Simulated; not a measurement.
# Os3Sm, PBE: a self-consistent calculation at fixed positions

Program: an electronic-structure code (development build), plane waves with its own PAW datasets. The cell is a known structure type with other elements put in, then strained and with its atoms displaced. It was generated, and needn't be a real material.

## Input

Lengths are in Å, energies in eV and positions fractional. Keys for the starting density, mixing and convergence are left out.

```yaml
crystal:
  lattice:
    - [4.112288, 0.002617, 0.00759]
    - [0.002617, 4.113284, -0.002875]
    - [0.00759, -0.002875, 4.115893]
  atoms:
    - { symbol: Os, position: [0.995871, 0.490032, 0.504435] }
    - { symbol: Os, position: [0.524294, 0.00887, 0.514941] }
    - { symbol: Os, position: [0.511323, 0.499077, 0.993809] }
    - { symbol: Sm, position: [0.999218, 0.026106, 0.021742] }
kpoints:
  mp_grid: { grid: [5, 5, 5], shift: [0.0, 0.0, 0.0] }
magnetization:
  spin_polarized: false
scf:
  occupations: { method: fermi_dirac }
  lower_state_search: "off"
hamiltonian:
  pseudopotentials: { kind: paw }
  xc: pbe
basis:
  ecutwfc: 420
```

## Result

- Free energy: -42392.7342 eV per cell, -10598.1835 eV per atom (its zero depends on the PAW datasets)
- Energy extrapolated to zero smearing: -42392.4891 eV per cell
- Valence electrons: 64
- k-points at the start of the run: 63
- Spin: not polarised

Electrons near each atom are the smooth valence density's integral over a sphere (radii in Å: Os 1.40, Sm 1.40). The spheres may overlap, only waves up to 11 Å⁻¹ are summed, and the values aren't ionic charges.

| Atom | Electrons |
|---|---|
| Os 1 | 14.77 |
| Os 2 | 14.76 |
| Os 3 | 14.75 |
| Sm 4 | 14.17 |

Long-wave Fourier components of the smooth valence density, as its integral over the cell times exp(-iG·r), in electrons:

| h k l | d, Å | Re | Im |
|---|---|---|---|
| 0 0 1 | 4.116 | -0.47 | 0.34 |
| 0 1 0 | 4.113 | -0.57 | -3.31 |
| 1 0 0 | 4.112 | -0.26 | 2.98 |
| 1 0 1 | 2.914 | -0.74 | -2.97 |
| 0 1 -1 | 2.912 | -0.43 | 0.52 |
| 1 1 0 | 2.910 | -0.30 | -0.87 |
| 0 1 1 | 2.907 | -0.68 | -1.27 |
| 1 -1 0 | 2.906 | -0.50 | 1.93 |
| 1 0 -1 | 2.904 | -0.44 | 1.17 |
| 1 -1 1 | 2.378 | 26.7 | -1.77 |
| 1 1 1 | 2.378 | 26.2 | -3.67 |
| 1 1 -1 | 2.374 | 26.6 | -0.83 |
| 1 -1 -1 | 2.370 | 26.3 | 1.09 |
| 0 0 2 | 2.058 | 20.9 | -2.25 |

This state isn't known to be the ground state.
